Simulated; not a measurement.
# Ni2Cl4, LDA +U: a self-consistent calculation at fixed positions

Program: an electronic-structure code (development build), plane waves with its own PAW datasets. The cell is a known structure type with other elements put in, at an estimated volume. It was generated, and needn't be a real material.

## Input

Lengths are in Å, energies in eV and positions fractional. Keys for the starting density, mixing and convergence are left out.

```yaml
crystal:
  lattice:
    - [5.76679675, 0.0, 0.0]
    - [0.0, 5.76679675, 0.0]
    - [0.0, 0.0, 3.79081352]
  atoms:
    - { symbol: Ni, position: [0.0, 0.0, 0.0], spin: 2.0 }
    - { symbol: Ni, position: [0.5, 0.5, 0.5], spin: -2.0 }
    - { symbol: Cl, position: [0.304, 0.304, 0.0] }
    - { symbol: Cl, position: [0.696, 0.696, 0.0] }
    - { symbol: Cl, position: [0.804, 0.196, 0.5] }
    - { symbol: Cl, position: [0.196, 0.804, 0.5] }
kpoints:
  mp_grid: { grid: [3, 3, 5], shift: [0.0, 0.0, 0.5] }
magnetization:
  spin_polarized: true
scf:
  occupations: { method: fermi_dirac, width: 0.0104 }
hamiltonian:
  pseudopotentials: { kind: paw }
  xc: lda
  hubbard:
    projectors: all-electron-ortho-atomic
    sites: [{ species: Ni, l: d, u_eff: 2.71 }]
basis:
  ecutwfc: 420
```

## Result

- Free energy: -15723.8132 eV per cell, -2620.6355 eV per atom (its zero depends on the PAW datasets)
- Energy extrapolated to zero smearing: -15723.8132 eV per cell
- Valence electrons: 64
- k-points at the start of the run: 12
- Spin: collinear
- Total spin moment of the cell: about 0.0 μB

Electrons near each atom are the smooth valence density's integral over a sphere (radii in Å: Ni 1.38, Cl 1.28). The spheres may overlap, only waves up to 11 Å⁻¹ are summed, and the values aren't ionic charges. The spin moments are the program's own, from other spheres that don't overlap.

| Atom | Electrons | Spin moment, μB |
|---|---|---|
| Ni 1 | 17.10 | 1.48 |
| Ni 2 | 17.10 | -1.48 |
| Cl 3 | 6.16 | -0.05 |
| Cl 4 | 6.16 | -0.05 |
| Cl 5 | 6.16 | 0.05 |
| Cl 6 | 6.16 | 0.05 |

Long-wave Fourier components of the smooth valence density, as its integral over the cell times exp(-iG·r), in electrons:

| h k l | d, Å | Re | Im |
|---|---|---|---|
| 1 1 0 | 4.078 | 32.1 | 0.00 |
| 1 -1 0 | 4.078 | 32.1 | 0.00 |
| 0 1 1 | 3.168 | 22.6 | 0.00 |
| 0 1 -1 | 3.168 | 22.6 | 0.00 |
| 1 0 1 | 3.168 | 22.6 | 0.00 |
| 1 0 -1 | 3.168 | 22.6 | 0.00 |
| 0 2 0 | 2.883 | 16.3 | 0.00 |
| 2 0 0 | 2.883 | 16.3 | 0.00 |
| 1 1 1 | 2.776 | -10.9 | 0.00 |
| 1 1 -1 | 2.776 | -10.9 | 0.00 |
| 1 -1 1 | 2.776 | 10.9 | 0.00 |
| 1 -1 -1 | 2.776 | 10.9 | 0.00 |
| 1 2 0 | 2.579 | 6.42 | 0.00 |
| 1 -2 0 | 2.579 | -6.42 | 0.00 |

This state isn't known to be the ground state.
